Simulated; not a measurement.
# Mg3Pr3Ga3, revPBE: a self-consistent calculation at fixed positions

Program: an electronic-structure code (development build), plane waves with its own PAW datasets. The cell is a crystal's, with a point defect. It was generated, and needn't be a real material.

## Input

Lengths are in Å, energies in eV and positions fractional. Keys for the starting density, mixing and convergence are left out.

```yaml
crystal:
  lattice:
    - [3.673611, 6.666463, 0.102542]
    - [-3.688268, 6.674925, 0.11092]
    - [-0.005076, 0.074664, 4.395143]
  atoms:
    - { symbol: Mg, position: [0.428414, 0.573655, 0.990994] }
    - { symbol: Pr, position: [0.575126, 0.987083, 0.023357] }
    - { symbol: Pr, position: [0.00214, 0.422741, 0.991862] }
    - { symbol: Ga, position: [0.006616, 0.995836, 0.003911] }
    - { symbol: Ga, position: [0.326138, 0.342822, 0.489658] }
    - { symbol: Ga, position: [0.664804, 0.675469, 0.497079] }
    - { symbol: Pr, position: [0.749522, 0.252057, 0.494521] }
    - { symbol: Mg, position: [0.239326, 0.007663, 0.506883] }
    - { symbol: Mg, position: [0.993993, 0.759606, 0.504938] }
kpoints:
  mp_grid: { grid: [3, 3, 4], shift: [0.0, 0.0, 0.0] }
magnetization:
  spin_polarized: false
scf:
  occupations: { method: gaussian, width: 0.0123 }
  lower_state_search: "off"
hamiltonian:
  pseudopotentials: { kind: paw }
  xc: revpbe
basis:
  ecutwfc: 420
```

## Result

- Free energy: -37963.4395 eV per cell, -4218.1599 eV per atom (its zero depends on the PAW datasets)
- Energy extrapolated to zero smearing: -37963.4377 eV per cell
- Valence electrons: 108
- k-points at the start of the run: 19
- Spin: not polarised

Electrons near each atom are the smooth valence density's integral over a sphere (radii in Å: Mg 1.40, Pr 1.40, Ga 1.40). The spheres may overlap, only waves up to 11 Å⁻¹ are summed, and the values aren't ionic charges.

| Atom | Electrons |
|---|---|
| Mg 1 | 8.81 |
| Pr 2 | 10.45 |
| Pr 3 | 10.47 |
| Ga 4 | 12.12 |
| Ga 5 | 12.06 |
| Ga 6 | 12.11 |
| Pr 7 | 10.57 |
| Mg 8 | 8.97 |
| Mg 9 | 8.96 |

Long-wave Fourier components of the smooth valence density, as the integral over the cell of the density times exp(-iG·r), in electrons:

| h k l | d, Å | Re | Im |
|---|---|---|---|
| 1 1 0 | 6.668 | 0.48 | -0.85 |
| 0 1 0 | 6.451 | 2.53 | -1.05 |
| 1 0 0 | 6.439 | 2.98 | 1.83 |
| 0 0 1 | 4.393 | -10.8 | -1.21 |
| 1 2 0 | 3.809 | 12.8 | -4.36 |
| 2 1 0 | 3.802 | 14.0 | 1.73 |
| 1 1 1 | 3.725 | 8.79 | -0.01 |
| 1 -1 0 | 3.681 | 17.0 | -1.08 |
| 0 1 1 | 3.662 | 5.10 | -1.11 |
| 1 0 1 | 3.653 | 6.30 | 1.26 |
| 1 1 -1 | 3.614 | 6.93 | -2.04 |
| 1 0 -1 | 3.606 | 4.64 | -1.33 |
| 0 1 -1 | 3.601 | 6.58 | 1.26 |
| 2 2 0 | 3.334 | 7.78 | 0.66 |

This state isn't known to be the ground state. Spin polarisation was switched off, and a magnetic state may lie much lower.
